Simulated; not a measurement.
# IrLuBa2O6, PBE +U: a self-consistent calculation at fixed positions

Program: an electronic-structure code (development build), plane waves with its own PAW datasets. The cell is a known structure type with other elements put in, at an estimated volume. It was generated, and needn't be a real material.

## Input

Lengths are in Å, energies in eV and positions fractional. Keys for the starting density, mixing and convergence are left out.

```yaml
crystal:
  lattice:
    - [0.0, 4.16308687, 4.16308687]
    - [4.16308687, 0.0, 4.16308687]
    - [4.16308687, 4.16308687, 0.0]
  symmetry: { detect: false, time_reversal: true }
  atoms:
    - { symbol: Ir, position: [0.0, 0.0, 0.0], spin: 4.0 }
    - { symbol: Lu, position: [0.5, 0.5, 0.5] }
    - { symbol: Ba, position: [0.25, 0.25, 0.25] }
    - { symbol: Ba, position: [0.75, 0.75, 0.75] }
    - { symbol: O, position: [0.764227011, 0.235772989, 0.235772989] }
    - { symbol: O, position: [0.235772989, 0.764227011, 0.764227011] }
    - { symbol: O, position: [0.235772989, 0.764227011, 0.235772989] }
    - { symbol: O, position: [0.764227011, 0.235772989, 0.764227011] }
    - { symbol: O, position: [0.235772989, 0.235772989, 0.764227011] }
    - { symbol: O, position: [0.764227011, 0.764227011, 0.235772989] }
kpoints:
  mp_grid: { grid: [4, 4, 4], shift: [0.0, 0.0, 0.0] }
magnetization:
  spin_polarized: true
scf:
  occupations: { method: fermi_dirac }
hamiltonian:
  pseudopotentials: { kind: paw }
  xc: pbe
  hubbard:
    projectors: all-electron-ortho-atomic
    sites: [{ species: Ir, l: d, u_eff: 2.94 }]
basis:
  ecutwfc: 420
```

## Result

- Free energy: -41977.7790 eV per cell, -4197.7779 eV per atom (its zero depends on the PAW datasets)
- Energy extrapolated to zero smearing: -41977.7421 eV per cell
- Valence electrons: 98
- k-points at the start of the run: 36
- Spin: collinear
- Total spin moment of the cell: about 2.0 μB

Electrons near each atom are the smooth valence density's integral over a sphere (radii in Å: Ir 1.40, Lu 1.40, Ba 1.40, O 0.95). The spheres may overlap, only waves up to 11 Å⁻¹ are summed, and the values aren't ionic charges. The spin moments are the program's own, from other spheres that don't overlap.

| Atom | Electrons | Spin moment, μB |
|---|---|---|
| Ir 1 | 16.68 | 0.77 |
| Lu 2 | 23.22 | 0.01 |
| Ba 3 | 7.37 | 0.01 |
| Ba 4 | 7.37 | 0.01 |
| O 5 | 5.70 | 0.12 |
| O 6 | 5.70 | 0.12 |
| O 7 | 5.70 | 0.12 |
| O 8 | 5.70 | 0.12 |
| O 9 | 5.70 | 0.12 |
| O 10 | 5.70 | 0.12 |

Eigenvalues of the Hubbard occupation matrices (spin up; spin down):

- Ir 1 5d: 0.48 0.48 0.99 0.99 0.99; 0.46 0.46 0.57 0.58 0.84

Long-wave Fourier components of the smooth valence density, as its integral over the cell times exp(-iG·r), in electrons:

| h k l | d, Å | Re | Im |
|---|---|---|---|
| 0 0 1 | 4.807 | -4.80 | 0.00 |
| 0 1 0 | 4.807 | -4.81 | 0.00 |
| 1 0 0 | 4.807 | -4.80 | 0.00 |
| 1 1 1 | 4.807 | -4.80 | 0.00 |
| 0 1 1 | 4.163 | 32.1 | 0.00 |
| 1 0 1 | 4.163 | 32.1 | 0.00 |
| 1 1 0 | 4.163 | 32.1 | 0.00 |
| 0 1 -1 | 2.944 | 24.5 | 0.00 |
| 1 0 -1 | 2.944 | 24.5 | 0.00 |
| 1 1 2 | 2.944 | 24.5 | 0.00 |
| 1 2 1 | 2.944 | 24.5 | 0.00 |
| 1 -1 0 | 2.944 | 24.5 | 0.00 |
| 2 1 1 | 2.944 | 24.5 | 0.00 |
| 0 1 2 | 2.510 | -7.99 | 0.00 |

This state isn't known to be the ground state.
